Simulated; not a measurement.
# Tb2Si4Ag4, r2SCAN: a self-consistent calculation at fixed positions

Program: an electronic-structure code (development build), plane waves with its own PAW datasets. The cell is strained, with displaced atoms. It was generated, and needn't be a real material.

## Input

Lengths are in Å, energies in eV and positions fractional. Keys for the starting density, mixing and convergence are left out.

```yaml
crystal:
  lattice:
    - [0.211972, 8.024396, -0.061051]
    - [4.139783, 0.105986, -0.09109]
    - [2.241133, 2.098719, -5.268521]
  atoms:
    - { symbol: Tb, position: [0.007901, 0.972815, 0.008415] }
    - { symbol: Tb, position: [0.48616, 0.993331, 0.040625] }
    - { symbol: Si, position: [0.186471, 0.376532, 0.222763] }
    - { symbol: Si, position: [0.702049, 0.380666, 0.208889] }
    - { symbol: Si, position: [0.288225, 0.602208, 0.817487] }
    - { symbol: Si, position: [0.811217, 0.613451, 0.803963] }
    - { symbol: Ag, position: [0.366835, 0.223586, 0.508725] }
    - { symbol: Ag, position: [0.863929, 0.227855, 0.513474] }
    - { symbol: Ag, position: [0.126995, 0.734219, 0.499678] }
    - { symbol: Ag, position: [0.622113, 0.753798, 0.501984] }
kpoints:
  mp_grid: { grid: [3, 5, 4], shift: [0.5, 0.5, 0.5] }
magnetization:
  spin_polarized: false
scf:
  occupations: { method: gaussian, width: 0.0142 }
  lower_state_search: standard
hamiltonian:
  pseudopotentials: { kind: paw }
  xc: r2scan
basis:
  ecutwfc: 500
```

## Result

- Free energy: -52877.5394 eV per cell, -5287.7539 eV per atom (its zero depends on the PAW datasets)
- Energy extrapolated to zero smearing: -52877.5390 eV per cell
- Valence electrons: 130
- k-points at the start of the run: 30
- Spin: not polarised

Electrons near each atom are the smooth valence density's integral over a sphere (radii in Å: Tb 1.40, Si 1.40, Ag 1.40). The spheres may overlap, only waves up to 11 Å⁻¹ are summed, and the values aren't ionic charges.

| Atom | Electrons |
|---|---|
| Tb 1 | 16.87 |
| Tb 2 | 16.82 |
| Si 3 | 3.88 |
| Si 4 | 3.81 |
| Si 5 | 3.79 |
| Si 6 | 3.78 |
| Ag 7 | 18.39 |
| Ag 8 | 18.41 |
| Ag 9 | 18.44 |
| Ag 10 | 18.34 |

Long-wave Fourier components of the smooth valence density, as its integral over the cell times exp(-iG·r), in electrons:

| h k l | d, Å | Re | Im |
|---|---|---|---|
| 1 0 0 | 7.447 | 0.18 | -2.55 |
| 1 0 1 | 5.281 | 0.34 | 1.44 |
| 0 0 1 | 5.204 | -31.5 | -2.61 |
| 0 1 1 | 3.900 | 19.0 | -1.05 |
| 0 1 0 | 3.784 | 24.6 | 2.90 |
| 2 0 1 | 3.757 | 22.2 | -2.84 |
| 1 1 1 | 3.723 | 1.27 | 2.01 |
| 2 0 0 | 3.723 | 17.5 | 0.55 |
| 1 0 -1 | 3.674 | 1.79 | -4.50 |
| 1 -1 0 | 3.527 | -2.47 | -2.26 |
| 1 1 0 | 3.239 | -1.20 | 0.76 |
| 1 -1 -1 | 3.237 | 2.37 | -6.65 |
| 2 1 1 | 2.954 | -22.4 | -6.28 |
| 1 1 2 | 2.854 | -0.83 | 4.64 |

This state isn't known to be the ground state.
